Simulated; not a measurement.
# Ti4C2S2, a composed functional: a self-consistent calculation at fixed positions

Program: an electronic-structure code (development build), plane waves with its own PAW datasets. The cell is strained, with displaced atoms. It was generated, and needn't be a real material.

## Input

Lengths are in Å, energies in eV and positions fractional. Keys for the starting density, mixing and convergence are left out.

```yaml
crystal:
  lattice:
    - [1.557161, 2.71145, 0.028697]
    - [-1.5499, 2.707258, 0.027037]
    - [0.005793, 0.112272, 11.015682]
  atoms:
    - { symbol: Ti, position: [0.329798, 0.327348, 0.109337] }
    - { symbol: Ti, position: [0.61484, 0.703088, 0.595312] }
    - { symbol: Ti, position: [0.352472, 0.32211, 0.390363] }
    - { symbol: Ti, position: [0.642349, 0.67814, 0.907461] }
    - { symbol: C, position: [0.989259, 0.011868, 0.999528] }
    - { symbol: C, position: [0.044649, 0.960798, 0.496109] }
    - { symbol: S, position: [0.625097, 0.704392, 0.251948] }
    - { symbol: S, position: [0.290144, 0.345519, 0.740387] }
kpoints:
  mp_grid: { grid: [7, 7, 2], shift: [0.0, 0.5, 0.5] }
magnetization:
  spin_polarized: false
scf:
  occupations: { method: fermi_dirac, width: 0.0574 }
  lower_state_search: "off"
hamiltonian:
  pseudopotentials: { kind: paw }
  xc: { exchange: slater, correlation: pbe }
basis:
  ecutwfc: 420
```

## Result

- Free energy: -11903.2914 eV per cell, -1487.9114 eV per atom (its zero depends on the PAW datasets)
- Energy extrapolated to zero smearing: -11903.2797 eV per cell
- Valence electrons: 68
- k-points at the start of the run: 49
- Spin: not polarised

Electrons near each atom are the smooth valence density's integral over a sphere (radii in Å: Ti 1.40, C 1.06, S 1.32). The spheres may overlap, only waves up to 11 Å⁻¹ are summed, and the values aren't ionic charges.

| Atom | Electrons |
|---|---|
| Ti 1 | 11.61 |
| Ti 2 | 11.74 |
| Ti 3 | 11.71 |
| Ti 4 | 11.55 |
| C 5 | 3.96 |
| C 6 | 3.97 |
| S 7 | 5.81 |
| S 8 | 5.58 |

Long-wave Fourier components of the smooth valence density, as its integral over the cell times exp(-iG·r), in electrons:

| h k l | d, Å | Re | Im |
|---|---|---|---|
| 0 0 1 | 11.014 | -0.28 | -1.90 |
| 0 0 2 | 5.507 | 9.29 | -0.41 |
| 0 0 3 | 3.671 | 1.27 | 1.50 |
| 0 0 4 | 2.753 | -13.5 | 0.98 |
| 1 1 0 | 2.709 | -10.6 | -0.95 |
| 1 0 0 | 2.698 | -14.3 | -2.60 |
| 0 1 0 | 2.692 | -8.45 | 1.12 |
| 1 1 1 | 2.643 | 9.97 | 0.44 |
| 1 0 1 | 2.628 | -7.43 | 1.50 |
| 0 1 1 | 2.621 | -11.3 | -0.25 |
| 1 1 -1 | 2.618 | -10.9 | -1.03 |
| 1 0 -1 | 2.614 | 10.2 | 0.72 |
| 0 1 -1 | 2.610 | 9.64 | -1.28 |
| 1 1 2 | 2.451 | 2.10 | -1.30 |

This state isn't known to be the ground state.
